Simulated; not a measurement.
# Ag8Te4, r2SCAN: a self-consistent calculation at fixed positions

Program: an electronic-structure code (development build), plane waves with its own PAW datasets. The cell is strained, with displaced atoms. It was generated, and needn't be a real material.

## Input

Lengths are in Å, energies in eV and positions fractional. Keys for the starting density, mixing and convergence are left out.

```yaml
crystal:
  lattice:
    - [8.26992, 0.078999, -0.053298]
    - [0.043747, 4.486822, 0.009952]
    - [3.18795, 0.047554, 7.56659]
  atoms:
    - { symbol: Ag, position: [0.625009, 0.143015, 0.380012] }
    - { symbol: Ag, position: [0.848188, 0.653979, 0.119589] }
    - { symbol: Ag, position: [0.355776, 0.885958, 0.612778] }
    - { symbol: Ag, position: [0.150715, 0.35073, 0.873661] }
    - { symbol: Ag, position: [0.342208, 0.826881, 0.962057] }
    - { symbol: Ag, position: [0.136516, 0.383881, 0.503778] }
    - { symbol: Ag, position: [0.666929, 0.172797, 0.021729] }
    - { symbol: Ag, position: [0.817111, 0.666478, 0.505813] }
    - { symbol: Te, position: [0.031931, 0.130256, 0.252231] }
    - { symbol: Te, position: [0.468629, 0.653351, 0.270984] }
    - { symbol: Te, position: [0.955694, 0.837673, 0.776015] }
    - { symbol: Te, position: [0.501448, 0.360675, 0.747461] }
kpoints:
  mp_grid: { grid: [3, 4, 3], shift: [0.0, 0.5, 0.0] }
magnetization:
  spin_polarized: false
scf:
  occupations: { method: fermi_dirac }
  lower_state_search: "off"
hamiltonian:
  pseudopotentials: { kind: paw }
  xc: r2scan
basis:
  ecutwfc: 500
```

## Result

- Free energy: -88811.3808 eV per cell, -7400.9484 eV per atom (its zero depends on the PAW datasets)
- Energy extrapolated to zero smearing: -88811.3766 eV per cell
- Valence electrons: 216
- k-points at the start of the run: 18
- Spin: not polarised

Electrons near each atom are the smooth valence density's integral over a sphere (radii in Å: Ag 1.40, Te 1.40). The spheres may overlap, only waves up to 11 Å⁻¹ are summed, and the values aren't ionic charges.

| Atom | Electrons |
|---|---|
| Ag 1 | 18.08 |
| Ag 2 | 18.04 |
| Ag 3 | 18.10 |
| Ag 4 | 18.06 |
| Ag 5 | 18.00 |
| Ag 6 | 17.97 |
| Ag 7 | 17.96 |
| Ag 8 | 17.94 |
| Te 9 | 14.08 |
| Te 10 | 14.13 |
| Te 11 | 14.12 |
| Te 12 | 14.18 |

Long-wave Fourier components of the smooth valence density, as the integral over the cell of the density times exp(-iG·r), in electrons:

| h k l | d, Å | Re | Im |
|---|---|---|---|
| 1 0 0 | 7.641 | -3.08 | 0.33 |
| 0 0 1 | 7.587 | -1.63 | 2.68 |
| 1 0 1 | 6.850 | 32.0 | 1.46 |
| 1 0 -1 | 4.579 | -30.6 | 0.48 |
| 0 1 0 | 4.486 | -1.57 | 3.58 |
| 2 0 1 | 4.099 | -16.7 | 1.74 |
| 1 0 2 | 4.074 | 12.0 | 2.29 |
| 1 1 0 | 3.896 | -16.7 | 2.27 |
| 0 1 1 | 3.869 | 3.86 | -3.09 |
| 0 1 -1 | 3.854 | 8.64 | 1.19 |
| 1 -1 0 | 3.842 | -10.6 | -0.06 |
| 2 0 0 | 3.821 | 3.63 | 2.40 |
| 0 0 2 | 3.793 | 16.0 | 7.68 |
| 1 1 1 | 3.785 | 7.79 | -1.98 |

This state isn't known to be the ground state.
